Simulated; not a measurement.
# Mg2Si, r2SCAN: a self-consistent calculation at fixed positions

Program: an electronic-structure code (development build), plane waves with its own PAW datasets. The cell is a crystal's, with a point defect. It was generated, and needn't be a real material.

## Input

Lengths are in Å, energies in eV and positions fractional. Keys for the starting density, mixing and convergence are left out.

```yaml
crystal:
  lattice:
    - [-0.051805, 3.073573, 3.089737]
    - [3.09169, -0.014174, 3.052105]
    - [3.140197, 3.084449, -0.062681]
  atoms:
    - { symbol: Mg, position: [0.293529, 0.303984, 0.229007] }
    - { symbol: Si, position: [0.731569, 0.778209, 0.715713] }
    - { symbol: Mg, position: [0.994632, 0.993601, 0.004176] }
kpoints:
  mp_grid: { grid: [5, 5, 5], shift: [0.0, 0.0, 0.0] }
magnetization:
  spin_polarized: false
scf:
  occupations: { method: tetrahedron }
  lower_state_search: "off"
hamiltonian:
  pseudopotentials: { kind: paw }
  xc: r2scan
basis:
  ecutwfc: 500
```

## Result

- Free energy: -4490.7815 eV per cell, -1496.9272 eV per atom (its zero depends on the PAW datasets)
- Valence electrons: 24
- k-points at the start of the run: 63
- Spin: not polarised

Electrons near each atom are the smooth valence density's integral over a sphere (radii in Å: Mg 1.40, Si 1.40). The spheres may overlap, only waves up to 11 Å⁻¹ are summed, and the values aren't ionic charges.

| Atom | Electrons |
|---|---|
| Mg 1 | 8.94 |
| Si 2 | 3.26 |
| Mg 3 | 9.24 |

Long-wave Fourier components of the smooth valence density, as its integral over the cell times exp(-iG·r), in electrons:

| h k l | d, Å | Re | Im |
|---|---|---|---|
| 0 0 1 | 3.637 | 8.30 | -6.02 |
| 1 0 0 | 3.620 | 5.36 | -5.30 |
| 0 1 0 | 3.563 | 5.37 | -5.13 |
| 1 1 1 | 3.541 | 11.4 | 5.41 |
| 0 1 1 | 3.141 | -1.02 | 1.55 |
| 1 1 0 | 3.101 | 0.18 | 4.76 |
| 1 0 1 | 3.086 | -0.95 | 0.69 |
| 1 0 -1 | 2.243 | 11.9 | -2.07 |
| 1 -1 0 | 2.203 | 12.2 | 0.39 |
| 1 1 2 | 2.200 | 11.9 | -1.92 |
| 0 1 -1 | 2.196 | 11.5 | -2.39 |
| 2 1 1 | 2.179 | 10.5 | -3.64 |
| 1 2 1 | 2.172 | 10.3 | -3.90 |
| 0 1 2 | 1.906 | 5.91 | 5.65 |

This state isn't known to be the ground state.
